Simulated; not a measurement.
# Mn2Ge2O6, BLYP with spin-orbit coupling: a self-consistent calculation at fixed positions

Program: an electronic-structure code (development build), plane waves with its own PAW datasets. The cell matches entry 2000246 of the Crystallography Open Database, at 0.973 times its volume per atom.

## Input

Lengths are in Å, energies in eV and positions fractional. Keys for the starting density, mixing and convergence are left out.

```yaml
crystal:
  lattice:
    - [4.969165, 0.0, 0.0]
    - [-2.484583, 4.303429, 0.0]
    - [-2.484583, 1.434476, 4.731221]
  atoms:
    - { symbol: Mn, position: [0.36388, 0.63612, 0.09164] }
    - { symbol: Mn, position: [0.63612, 0.36388, 0.90836] }
    - { symbol: Ge, position: [0.15687, 0.84313, 0.47061] }
    - { symbol: Ge, position: [0.84313, 0.15687, 0.52939] }
    - { symbol: O, position: [0.5599, 0.796, 0.7221] }
    - { symbol: O, position: [0.204, 0.0418, 0.7221] }
    - { symbol: O, position: [0.9582, 0.4401, 0.7221] }
    - { symbol: O, position: [0.4401, 0.204, 0.2779] }
    - { symbol: O, position: [0.796, 0.9582, 0.2779] }
    - { symbol: O, position: [0.0418, 0.5599, 0.2779] }
kpoints:
  mp_grid: { grid: [5, 5, 4], shift: [0.0, 0.0, 0.0] }
magnetization:
  noncollinear: true
  spin_orbit: true
scf:
  occupations: { method: fermi_dirac }
hamiltonian:
  pseudopotentials: { kind: paw_fr }
  xc: blyp
basis:
  ecutwfc: 420
```

## Result

- Free energy: -19835.2474 eV per cell, -1983.5247 eV per atom (its zero depends on the PAW datasets)
- Energy extrapolated to zero smearing: -19835.0683 eV per cell
- Valence electrons: 94
- k-points at the start of the run: 51
- Spin: spinor wavefunctions, with every site's spin moment under 0.01 μB

Electrons near each atom are the smooth valence density's integral over a sphere (radii in Å: Mn 1.40, Ge 1.40, O 0.95). The spheres may overlap, only waves up to 11 Å⁻¹ are summed, and the values aren't ionic charges.

| Atom | Electrons |
|---|---|
| Mn 1 | 14.39 |
| Mn 2 | 14.39 |
| Ge 3 | 14.61 |
| Ge 4 | 14.61 |
| O 5 | 5.79 |
| O 6 | 5.79 |
| O 7 | 5.79 |
| O 8 | 5.79 |
| O 9 | 5.79 |
| O 10 | 5.79 |

Long-wave Fourier components of the smooth valence density, as its integral over the cell times exp(-iG·r), in electrons:

| h k l | d, Å | Re | Im |
|---|---|---|---|
| 0 0 1 | 4.731 | -7.11 | 0.00 |
| 1 0 0 | 4.118 | -0.38 | 0.00 |
| 1 -1 -1 | 4.118 | -0.38 | 0.00 |
| 0 1 0 | 4.118 | -0.38 | 0.00 |
| 1 0 -1 | 3.680 | -15.1 | 0.00 |
| 1 -1 0 | 3.680 | -15.1 | 0.00 |
| 0 1 1 | 3.680 | -15.1 | 0.00 |
| 0 1 -1 | 2.738 | -29.1 | 0.00 |
| 1 0 1 | 2.738 | -29.1 | 0.00 |
| 1 -1 -2 | 2.738 | -29.1 | 0.00 |
| 2 -1 -1 | 2.485 | 24.6 | 0.00 |
| 1 1 0 | 2.485 | 24.6 | 0.00 |
| 1 -2 -1 | 2.485 | 24.6 | 0.00 |
| 1 -1 1 | 2.370 | 9.65 | 0.00 |

A later search on this cell and these settings reached a state 389 meV per atom lower, so the state above isn't the ground state.
